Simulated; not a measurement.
# K2Nb2Se8N4, a composed functional: a self-consistent calculation at fixed positions

Program: an electronic-structure code (development build), plane waves with its own PAW datasets. The cell is a known structure type with other elements put in, at an estimated volume. It was generated, and needn't be a real material.

## Input

Lengths are in Å, energies in eV and positions fractional. Keys for the starting density, mixing and convergence are left out.

```yaml
crystal:
  lattice:
    - [-7.492377, 0.0, 0.0]
    - [0.0, 0.0, 5.510424]
    - [0.0, 9.20614, 2.755212]
  atoms:
    - { symbol: K, position: [0.75, 0.4585, 0.362] }
    - { symbol: K, position: [0.25, 0.8205, 0.638] }
    - { symbol: Nb, position: [0.75, 0.9982, 0.77926] }
    - { symbol: Nb, position: [0.25, 0.77746, 0.22074] }
    - { symbol: Se, position: [0.75, 0.64814, 0.99196] }
    - { symbol: Se, position: [0.25, 0.6401, 0.00804] }
    - { symbol: "N", position: [0.75, 0.47267, 0.78263] }
    - { symbol: "N", position: [0.25, 0.2553, 0.21737] }
    - { symbol: Se, position: [0.00575, 0.24472, 0.782] }
    - { symbol: Se, position: [0.99425, 0.02672, 0.218] }
    - { symbol: Se, position: [0.49425, 0.24472, 0.782] }
    - { symbol: Se, position: [0.50575, 0.02672, 0.218] }
    - { symbol: "N", position: [0.0, 0.91155, 0.0] }
    - { symbol: "N", position: [0.5, 0.91155, 0.0] }
    - { symbol: Se, position: [0.75, 0.85879, 0.57522] }
    - { symbol: Se, position: [0.25, 0.43401, 0.42478] }
kpoints:
  mp_grid: { grid: [3, 4, 2], shift: [0.5, 0.5, 0.5] }
magnetization:
  spin_polarized: false
scf:
  occupations: { method: fermi_dirac, width: 0.0111 }
  lower_state_search: "off"
hamiltonian:
  pseudopotentials: { kind: paw }
  xc: { exchange: r2scan, correlation: pbesol }
basis:
  ecutwfc: 500
```

## Result

- Free energy: -57638.7643 eV per cell, -3602.4228 eV per atom (its zero depends on the PAW datasets)
- Energy extrapolated to zero smearing: -57638.7637 eV per cell
- Valence electrons: 192
- k-points at the start of the run: 8
- Spin: not polarised

Electrons near each atom are the smooth valence density's integral over a sphere (radii in Å: K 1.40, Nb 1.40, Se 1.40, N 1.02). The spheres may overlap, only waves up to 11 Å⁻¹ are summed, and the values aren't ionic charges.

| Atom | Electrons |
|---|---|
| K 1 | 7.80 |
| K 2 | 7.80 |
| Nb 3 | 11.67 |
| Nb 4 | 11.67 |
| Se 5 | 14.96 |
| Se 6 | 14.96 |
| N 7 | 4.43 |
| N 8 | 4.43 |
| Se 9 | 15.06 |
| Se 10 | 15.06 |
| Se 11 | 15.06 |
| Se 12 | 15.06 |
| N 13 | 4.42 |
| N 14 | 4.42 |
| Se 15 | 15.16 |
| Se 16 | 15.17 |

Long-wave Fourier components of the smooth valence density, as its integral over the cell times exp(-iG·r), in electrons:

| h k l | d, Å | Re | Im |
|---|---|---|---|
| 0 0 1 | 9.206 | 20.6 | 0.00 |
| 1 0 1 | 5.811 | -30.9 | 0.00 |
| 1 0 -1 | 5.811 | 30.9 | 0.00 |
| 0 1 0 | 5.279 | 18.4 | 8.71 |
| 0 1 1 | 5.279 | 18.4 | 8.70 |
| 0 0 2 | 4.603 | -26.0 | 0.00 |
| 1 1 0 | 4.316 | -3.64 | 16.4 |
| 1 1 1 | 4.316 | 3.65 | -16.4 |
| 1 -1 0 | 4.316 | 3.64 | 16.4 |
| 1 -1 -1 | 4.316 | -3.65 | -16.4 |
| 0 1 2 | 4.100 | -10.9 | 16.6 |
| 0 1 -1 | 4.100 | -10.9 | 16.6 |
| 1 0 2 | 3.922 | -2.60 | 0.00 |
| 1 0 -2 | 3.922 | 2.60 | 0.00 |

This state isn't known to be the ground state.
